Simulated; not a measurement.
# Zn2Fe4O8, a composed functional: a self-consistent calculation at fixed positions

Program: an electronic-structure code (development build), plane waves with its own PAW datasets. The cell matches entry 9012441 of the Crystallography Open Database, at 1.042 times its volume per atom.

## Input

Lengths are in Å, energies in eV and positions fractional. Keys for the starting density, mixing and convergence are left out.

```yaml
crystal:
  lattice:
    - [0.0, 4.26679286, 4.26679286]
    - [4.26679286, 0.0, 4.26679286]
    - [4.26679286, 4.26679286, 0.0]
  atoms:
    - { symbol: Zn, position: [0.0, 0.0, 0.0] }
    - { symbol: Zn, position: [0.25, 0.25, 0.25] }
    - { symbol: Fe, position: [0.625, 0.625, 0.625] }
    - { symbol: Fe, position: [0.125, 0.625, 0.625] }
    - { symbol: Fe, position: [0.625, 0.625, 0.125] }
    - { symbol: Fe, position: [0.625, 0.125, 0.625] }
    - { symbol: O, position: [0.38, 0.38, 0.38] }
    - { symbol: O, position: [0.39, 0.87, 0.87] }
    - { symbol: O, position: [0.38, 0.38, 0.86] }
    - { symbol: O, position: [0.87, 0.39, 0.87] }
    - { symbol: O, position: [0.86, 0.38, 0.38] }
    - { symbol: O, position: [0.87, 0.87, 0.87] }
    - { symbol: O, position: [0.38, 0.86, 0.38] }
    - { symbol: O, position: [0.87, 0.87, 0.39] }
kpoints:
  mp_grid: { grid: [4, 4, 4], shift: [0.0, 0.0, 0.0] }
magnetization:
  spin_polarized: false
scf:
  occupations: { method: fermi_dirac }
  lower_state_search: "off"
hamiltonian:
  pseudopotentials: { kind: paw }
  xc:
    exchange: { pbe: { weight: 1.0, kappa: 1.2, mu: 0.2759 } }
    correlation: pbe
basis:
  ecutwfc: 420
```

## Result

- Free energy: -29298.1946 eV per cell, -2092.7282 eV per atom (its zero depends on the PAW datasets)
- Energy extrapolated to zero smearing: -29297.8147 eV per cell
- Valence electrons: 136
- k-points at the start of the run: 8
- Spin: not polarised

Electrons near each atom are the smooth valence density's integral over a sphere (radii in Å: Zn 1.40, Fe 1.40, O 0.95). The spheres may overlap, only waves up to 11 Å⁻¹ are summed, and the values aren't ionic charges.

| Atom | Electrons |
|---|---|
| Zn 1 | 12.01 |
| Zn 2 | 12.01 |
| Fe 3 | 15.66 |
| Fe 4 | 15.66 |
| Fe 5 | 15.66 |
| Fe 6 | 15.66 |
| O 7 | 5.62 |
| O 8 | 5.62 |
| O 9 | 5.62 |
| O 10 | 5.62 |
| O 11 | 5.62 |
| O 12 | 5.62 |
| O 13 | 5.62 |
| O 14 | 5.62 |

Long-wave Fourier components of the smooth valence density, as its integral over the cell times exp(-iG·r), in electrons:

| h k l | d, Å | Re | Im |
|---|---|---|---|
| 0 0 1 | 4.927 | -10.7 | 10.7 |
| 0 1 0 | 4.927 | -10.7 | 10.7 |
| 1 0 0 | 4.927 | -10.7 | 10.7 |
| 1 1 1 | 4.927 | -10.7 | -10.7 |
| 0 1 -1 | 3.017 | 16.9 | 0.00 |
| 1 0 -1 | 3.017 | 16.9 | 0.00 |
| 1 1 2 | 3.017 | 16.9 | 0.00 |
| 1 2 1 | 3.017 | 16.9 | 0.00 |
| 1 -1 0 | 3.017 | 16.9 | 0.00 |
| 2 1 1 | 3.017 | 16.9 | 0.00 |
| 0 1 2 | 2.573 | 22.0 | 22.0 |
| 0 2 1 | 2.573 | 22.0 | 22.0 |
| 1 0 2 | 2.573 | 22.0 | 22.0 |
| 1 1 -1 | 2.573 | 22.0 | -22.0 |

This state isn't known to be the ground state.
